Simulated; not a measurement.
# Cu6N8, a composed functional: a self-consistent calculation at fixed positions

Program: an electronic-structure code (development build), plane waves with its own PAW datasets. The cell is a known structure type with other elements put in, at an estimated volume. It was generated, and needn't be a real material.

## Input

Lengths are in Å, energies in eV and positions fractional. Keys for the starting density, mixing and convergence are left out.

```yaml
crystal:
  lattice:
    - [0.0, 4.32327504, 4.32327504]
    - [4.32327504, 0.0, 4.32327504]
    - [4.32327504, 4.32327504, 0.0]
  atoms:
    - { symbol: Cu, position: [0.5, 0.5, 0.5] }
    - { symbol: Cu, position: [0.0, 0.5, 0.5] }
    - { symbol: Cu, position: [0.5, 0.5, 0.0] }
    - { symbol: Cu, position: [0.5, 0.0, 0.5] }
    - { symbol: Cu, position: [0.125, 0.125, 0.125] }
    - { symbol: Cu, position: [0.875, 0.875, 0.875] }
    - { symbol: "N", position: [0.2549, 0.2549, 0.2549] }
    - { symbol: "N", position: [0.2647, 0.7451, 0.7451] }
    - { symbol: "N", position: [0.2549, 0.2549, 0.7353] }
    - { symbol: "N", position: [0.7451, 0.2647, 0.7451] }
    - { symbol: "N", position: [0.7353, 0.2549, 0.2549] }
    - { symbol: "N", position: [0.7451, 0.7451, 0.7451] }
    - { symbol: "N", position: [0.2549, 0.7353, 0.2549] }
    - { symbol: "N", position: [0.7451, 0.7451, 0.2647] }
kpoints:
  mp_grid: { grid: [4, 4, 4], shift: [0.0, 0.0, 0.0] }
magnetization:
  spin_polarized: false
scf:
  occupations: { method: fermi_dirac, width: 0.0278 }
  lower_state_search: "off"
hamiltonian:
  pseudopotentials: { kind: paw }
  xc: { exchange: { rpw86: 0.9, slater: 0.1 }, correlation: vwn5 }
basis:
  ecutwfc: 420
```

## Result

- Free energy: -43163.0667 eV per cell, -3083.0762 eV per atom (its zero depends on the PAW datasets)
- Energy extrapolated to zero smearing: -43163.0482 eV per cell
- Valence electrons: 154
- k-points at the start of the run: 8
- Spin: not polarised

Electrons near each atom are the smooth valence density's integral over a sphere (radii in Å: Cu 1.40, N 1.02). The spheres may overlap, only waves up to 11 Å⁻¹ are summed, and the values aren't ionic charges.

| Atom | Electrons |
|---|---|
| Cu 1 | 18.78 |
| Cu 2 | 18.78 |
| Cu 3 | 18.78 |
| Cu 4 | 18.78 |
| Cu 5 | 19.12 |
| Cu 6 | 19.12 |
| N 7 | 4.57 |
| N 8 | 4.57 |
| N 9 | 4.57 |
| N 10 | 4.57 |
| N 11 | 4.57 |
| N 12 | 4.57 |
| N 13 | 4.57 |
| N 14 | 4.57 |

Long-wave Fourier components of the smooth valence density, as its integral over the cell times exp(-iG·r), in electrons:

| h k l | d, Å | Re | Im |
|---|---|---|---|
| 0 0 1 | 4.992 | -11.5 | 0.00 |
| 0 1 0 | 4.992 | -11.5 | 0.00 |
| 1 0 0 | 4.992 | -11.5 | 0.00 |
| 1 1 1 | 4.992 | 11.5 | 0.00 |
| 0 1 -1 | 3.057 | 29.1 | 0.00 |
| 1 0 -1 | 3.057 | 29.1 | 0.00 |
| 1 1 2 | 3.057 | -29.1 | 0.00 |
| 1 2 1 | 3.057 | -29.1 | 0.00 |
| 1 -1 0 | 3.057 | 29.1 | 0.00 |
| 2 1 1 | 3.057 | -29.1 | 0.00 |
| 0 1 2 | 2.607 | -45.7 | 0.00 |
| 0 2 1 | 2.607 | -45.7 | 0.00 |
| 1 0 2 | 2.607 | -45.7 | 0.00 |
| 1 1 -1 | 2.607 | 45.7 | 0.00 |

This state isn't known to be the ground state.
